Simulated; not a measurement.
# Ge4Lu4, a composed functional: a self-consistent calculation at fixed positions

Program: an electronic-structure code (development build), plane waves with its own PAW datasets. The cell is a known structure type with other elements put in, then strained and with its atoms displaced. It was generated, and needn't be a real material.

## Input

Lengths are in Å, energies in eV and positions fractional. Keys for the starting density, mixing and convergence are left out.

```yaml
crystal:
  lattice:
    - [7.772277, 0.00109, -0.135785]
    - [0.000529, 3.937101, -0.036883]
    - [-0.098026, -0.054907, 5.688179]
  atoms:
    - { symbol: Ge, position: [0.026898, 0.252743, 0.609421] }
    - { symbol: Ge, position: [0.474637, 0.751768, 0.100841] }
    - { symbol: Ge, position: [0.530557, 0.245748, 0.870711] }
    - { symbol: Ge, position: [0.970092, 0.740374, 0.386691] }
    - { symbol: Lu, position: [0.184704, 0.256834, 0.117112] }
    - { symbol: Lu, position: [0.315037, 0.753352, 0.619828] }
    - { symbol: Lu, position: [0.680501, 0.256745, 0.37465] }
    - { symbol: Lu, position: [0.817824, 0.762398, 0.867962] }
kpoints:
  mp_grid: { grid: [2, 3, 2], shift: [0, 0, 0] }
magnetization:
  spin_polarized: false
scf:
  occupations: { method: fermi_dirac }
hamiltonian:
  pseudopotentials: { kind: paw }
  xc:
    exchange: pbe
    correlation: pbe
    exx: { coeff: 0.419, omega: 0.303 }
basis:
  ecutwfc: 420
```

## Result

The hybrid ran on the mesh above. Its free energy and density were then corrected to a 3×5×3 mesh, by adding the change that a PBE run showed between the two meshes.

- Free energy: -76120.4166 eV per cell, -9515.0521 eV per atom (its zero depends on the PAW datasets)
- Valence electrons: 156
- k-points at the start of the run: 8
- Spin: not polarised

Electrons near each atom are the smooth valence density's integral over a sphere (radii in Å: Ge 1.40, Lu 1.40). The spheres may overlap, only waves up to 11 Å⁻¹ are summed, and the values aren't ionic charges.

| Atom | Electrons |
|---|---|
| Ge 1 | 13.28 |
| Ge 2 | 13.24 |
| Ge 3 | 13.26 |
| Ge 4 | 13.27 |
| Lu 5 | 22.82 |
| Lu 6 | 22.83 |
| Lu 7 | 22.84 |
| Lu 8 | 22.82 |

Long-wave Fourier components of the smooth valence density, as its integral over the cell times exp(-iG·r), in electrons:

| h k l | d, Å | Re | Im |
|---|---|---|---|
| 1 0 0 | 7.769 | -0.21 | 0.25 |
| 0 0 1 | 5.685 | -0.89 | 2.36 |
| 1 0 -1 | 4.665 | -10.4 | -0.48 |
| 1 0 1 | 4.514 | -11.0 | -1.14 |
| 0 1 0 | 3.937 | -0.18 | -0.03 |
| 2 0 0 | 3.884 | -10.7 | -0.59 |
| 1 -1 0 | 3.512 | -0.70 | 0.31 |
| 1 1 0 | 3.511 | -0.82 | 1.54 |
| 0 1 -1 | 3.266 | 25.2 | -3.04 |
| 2 0 -1 | 3.260 | 27.9 | -1.02 |
| 0 1 1 | 3.208 | -22.0 | 2.50 |
| 2 0 1 | 3.157 | -28.0 | -0.42 |
| 1 1 -1 | 3.032 | -38.1 | 0.84 |
| 1 -1 1 | 2.989 | 39.1 | 4.57 |

This state isn't known to be the ground state.
